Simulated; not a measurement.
# Te2Lu2K2, PBE: a self-consistent calculation at fixed positions

Program: an electronic-structure code (development build), plane waves with its own PAW datasets. The cell is a known structure type with other elements put in, then strained and with its atoms displaced. It was generated, and needn't be a real material.

## Input

Lengths are in Å, energies in eV and positions fractional. Keys for the starting density, mixing and convergence are left out.

```yaml
crystal:
  lattice:
    - [5.110617, 0.08972, -0.022373]
    - [0.08972, 5.092732, 0.05829]
    - [-0.03568, 0.092958, 8.11637]
  atoms:
    - { symbol: Te, position: [0.233939, 0.243508, 0.200869] }
    - { symbol: Te, position: [0.806483, 0.658823, 0.801211] }
    - { symbol: Lu, position: [0.792501, 0.29702, 0.02679] }
    - { symbol: Lu, position: [0.300165, 0.760588, 0.988011] }
    - { symbol: K, position: [0.205845, 0.199282, 0.712827] }
    - { symbol: K, position: [0.733122, 0.754673, 0.315672] }
kpoints:
  mp_grid: { grid: [4, 4, 3], shift: [0.5, 0.0, 0.5] }
magnetization:
  spin_polarized: false
scf:
  occupations: { method: fermi_dirac }
  lower_state_search: "off"
hamiltonian:
  pseudopotentials: { kind: paw }
  xc: pbe
basis:
  ecutwfc: 420
```

## Result

- Free energy: -46501.4901 eV per cell, -7750.2484 eV per atom (its zero depends on the PAW datasets)
- Energy extrapolated to zero smearing: -46501.3735 eV per cell
- Valence electrons: 100
- k-points at the start of the run: 24
- Spin: not polarised

Electrons near each atom are the smooth valence density's integral over a sphere (radii in Å: Te 1.40, Lu 1.40, K 1.40). The spheres may overlap, only waves up to 11 Å⁻¹ are summed, and the values aren't ionic charges.

| Atom | Electrons |
|---|---|
| Te 1 | 14.26 |
| Te 2 | 14.31 |
| Lu 3 | 23.16 |
| Lu 4 | 22.93 |
| K 5 | 7.91 |
| K 6 | 7.87 |

Long-wave Fourier components of the smooth valence density, as its integral over the cell times exp(-iG·r), in electrons:

| h k l | d, Å | Re | Im |
|---|---|---|---|
| 0 0 1 | 8.114 | 50.6 | -1.77 |
| 1 0 0 | 5.108 | 6.08 | -0.10 |
| 0 1 0 | 5.089 | -9.02 | -0.84 |
| 0 1 1 | 4.357 | -21.1 | -4.38 |
| 1 0 -1 | 4.341 | 6.18 | -4.95 |
| 1 0 1 | 4.305 | -4.99 | 2.75 |
| 0 1 -1 | 4.267 | 6.99 | 3.16 |
| 0 0 2 | 4.057 | 9.70 | -1.61 |
| 1 1 0 | 3.671 | 1.33 | -25.0 |
| 1 -1 0 | 3.543 | -8.19 | -3.39 |
| 1 1 1 | 3.357 | 31.3 | -17.3 |
| 1 1 -1 | 3.332 | 26.8 | -16.1 |
| 1 -1 -1 | 3.275 | -42.4 | 3.18 |
| 1 -1 1 | 3.221 | -24.6 | -0.58 |

This state isn't known to be the ground state.
